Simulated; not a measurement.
# BaK3Pb2Cd2, a composed functional: a self-consistent calculation at fixed positions

Program: an electronic-structure code (development build), plane waves with its own PAW datasets. The cell is a crystal's, with a point defect. It was generated, and needn't be a real material.

## Input

Lengths are in Å, energies in eV and positions fractional. Keys for the starting density, mixing and convergence are left out.

```yaml
crystal:
  lattice:
    - [-6.526673, -0.004163, -0.051577]
    - [0.040974, -4.346859, 5.415815]
    - [0.046519, 4.218766, 5.315235]
  atoms:
    - { symbol: Ba, position: [0.75246, 0.315968, 0.010748] }
    - { symbol: K, position: [0.268405, 0.993105, 0.320298] }
    - { symbol: K, position: [0.760343, 0.934692, 0.682948] }
    - { symbol: K, position: [0.26563, 0.709689, 0.949444] }
    - { symbol: Pb, position: [0.757039, 0.787711, 0.231081] }
    - { symbol: Pb, position: [0.253208, 0.192685, 0.780587] }
    - { symbol: Cd, position: [0.000121, 0.475324, 0.488475] }
    - { symbol: Cd, position: [0.538787, 0.477966, 0.528686] }
kpoints:
  mp_grid: { grid: [3, 3, 3], shift: [0.5, 0.0, 0.0] }
magnetization:
  spin_polarized: false
scf:
  occupations: { method: gaussian, width: 0.0377 }
  lower_state_search: "off"
hamiltonian:
  pseudopotentials: { kind: paw }
  xc: { exchange: r2scan, correlation: pbe }
basis:
  ecutwfc: 500
```

## Result

- Free energy: -50967.0750 eV per cell, -6370.8844 eV per atom (its zero depends on the PAW datasets)
- Energy extrapolated to zero smearing: -50967.0729 eV per cell
- Valence electrons: 105
- k-points at the start of the run: 14
- Spin: not polarised

Electrons near each atom are the smooth valence density's integral over a sphere (radii in Å: Ba 1.40, K 1.40, Pb 1.40, Cd 1.40). The spheres may overlap, only waves up to 11 Å⁻¹ are summed, and the values aren't ionic charges.

| Atom | Electrons |
|---|---|
| Ba 1 | 7.34 |
| K 2 | 7.84 |
| K 3 | 7.85 |
| K 4 | 7.84 |
| Pb 5 | 12.10 |
| Pb 6 | 12.08 |
| Cd 7 | 18.67 |
| Cd 8 | 18.68 |

Long-wave Fourier components of the smooth valence density, as its integral over the cell times exp(-iG·r), in electrons:

| h k l | d, Å | Re | Im |
|---|---|---|---|
| 0 1 0 | 6.771 | -19.3 | -1.10 |
| 0 0 1 | 6.617 | -23.9 | 3.74 |
| 1 0 0 | 6.526 | -0.19 | 4.36 |
| 0 1 1 | 5.364 | 42.1 | 2.08 |
| 1 -1 0 | 4.720 | 9.66 | -6.21 |
| 1 1 0 | 4.678 | -10.9 | -6.75 |
| 1 0 -1 | 4.672 | -11.7 | -1.08 |
| 1 0 1 | 4.621 | 9.48 | -8.96 |
| 0 1 -1 | 4.282 | 8.59 | 5.16 |
| 1 -1 -1 | 4.177 | -2.40 | -1.88 |
| 1 1 1 | 4.112 | 3.49 | 7.15 |
| 1 1 -1 | 3.583 | 12.9 | -1.32 |
| 1 -1 1 | 3.578 | -10.6 | 8.02 |
| 0 2 0 | 3.386 | 15.7 | 11.6 |

This state isn't known to be the ground state.
